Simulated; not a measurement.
# Sr4N8Si4, r2SCAN: a self-consistent calculation at fixed positions

Program: an electronic-structure code (development build), plane waves with its own PAW datasets. The cell is strained, with displaced atoms. It was generated, and needn't be a real material.

## Input

Lengths are in Å, energies in eV and positions fractional. Keys for the starting density, mixing and convergence are left out.

```yaml
crystal:
  lattice:
    - [5.996291, 0.155451, 0.19445]
    - [0.190271, 7.1369, -0.076689]
    - [-2.037797, -0.10995, 5.125975]
  atoms:
    - { symbol: Sr, position: [0.316651, 0.565855, 0.17337] }
    - { symbol: Sr, position: [0.651315, 0.092033, 0.327969] }
    - { symbol: Sr, position: [0.664397, 0.4357, 0.834363] }
    - { symbol: Sr, position: [0.347671, 0.932323, 0.659773] }
    - { symbol: "N", position: [0.20309, 0.579862, 0.590169] }
    - { symbol: "N", position: [0.792559, 0.06268, 0.910532] }
    - { symbol: "N", position: [0.800121, 0.405702, 0.418097] }
    - { symbol: "N", position: [0.203296, 0.897939, 0.065836] }
    - { symbol: Si, position: [0.107341, 0.153282, 0.061957] }
    - { symbol: Si, position: [0.886165, 0.64305, 0.405796] }
    - { symbol: Si, position: [0.91281, 0.844671, 0.937195] }
    - { symbol: Si, position: [0.107857, 0.367745, 0.551341] }
    - { symbol: "N", position: [0.219344, 0.239392, 0.402952] }
    - { symbol: "N", position: [0.773097, 0.727089, 0.107821] }
    - { symbol: "N", position: [0.787732, 0.767387, 0.603133] }
    - { symbol: "N", position: [0.211242, 0.285983, 0.902171] }
kpoints:
  mp_grid: { grid: [3, 3, 4], shift: [0.5, 0.0, 0.5] }
magnetization:
  spin_polarized: false
scf:
  occupations: { method: fermi_dirac }
  lower_state_search: "off"
hamiltonian:
  pseudopotentials: { kind: paw }
  xc: r2scan
basis:
  ecutwfc: 500
```

## Result

- Free energy: -19873.6978 eV per cell, -1242.1061 eV per atom (its zero depends on the PAW datasets)
- Energy extrapolated to zero smearing: -19873.6978 eV per cell
- Valence electrons: 96
- k-points at the start of the run: 18
- Spin: not polarised

Electrons near each atom are the smooth valence density's integral over a sphere (radii in Å: Sr 1.40, N 1.02, Si 1.40). The spheres may overlap, only waves up to 11 Å⁻¹ are summed, and the values aren't ionic charges.

| Atom | Electrons |
|---|---|
| Sr 1 | 8.16 |
| Sr 2 | 8.09 |
| Sr 3 | 8.08 |
| Sr 4 | 8.05 |
| N 5 | 5.21 |
| N 6 | 5.12 |
| N 7 | 5.16 |
| N 8 | 5.13 |
| Si 9 | 5.26 |
| Si 10 | 5.99 |
| Si 11 | 6.00 |
| Si 12 | 6.75 |
| N 13 | 5.33 |
| N 14 | 5.22 |
| N 15 | 5.20 |
| N 16 | 5.18 |

Long-wave Fourier components of the smooth valence density, as the integral over the cell of the density times exp(-iG·r), in electrons:

| h k l | d, Å | Re | Im |
|---|---|---|---|
| 0 1 0 | 7.128 | -2.08 | -0.14 |
| 1 0 0 | 5.640 | 1.70 | -0.56 |
| 0 0 1 | 5.188 | -0.05 | -0.29 |
| 1 0 -1 | 4.689 | 1.18 | 0.18 |
| 1 1 0 | 4.514 | -4.24 | 2.04 |
| 1 -1 0 | 4.337 | 0.96 | 0.27 |
| 0 1 -1 | 4.242 | 5.24 | 0.55 |
| 0 1 1 | 4.149 | 2.91 | 2.55 |
| 1 1 -1 | 4.021 | 4.27 | 0.61 |
| 1 -1 -1 | 3.822 | 5.79 | -0.94 |
| 0 2 0 | 3.564 | 4.18 | 1.34 |
| 1 0 1 | 3.303 | 0.45 | 0.00 |
| 1 2 0 | 3.071 | -6.08 | 0.62 |
| 1 1 1 | 3.007 | 14.1 | 0.53 |

This state isn't known to be the ground state.
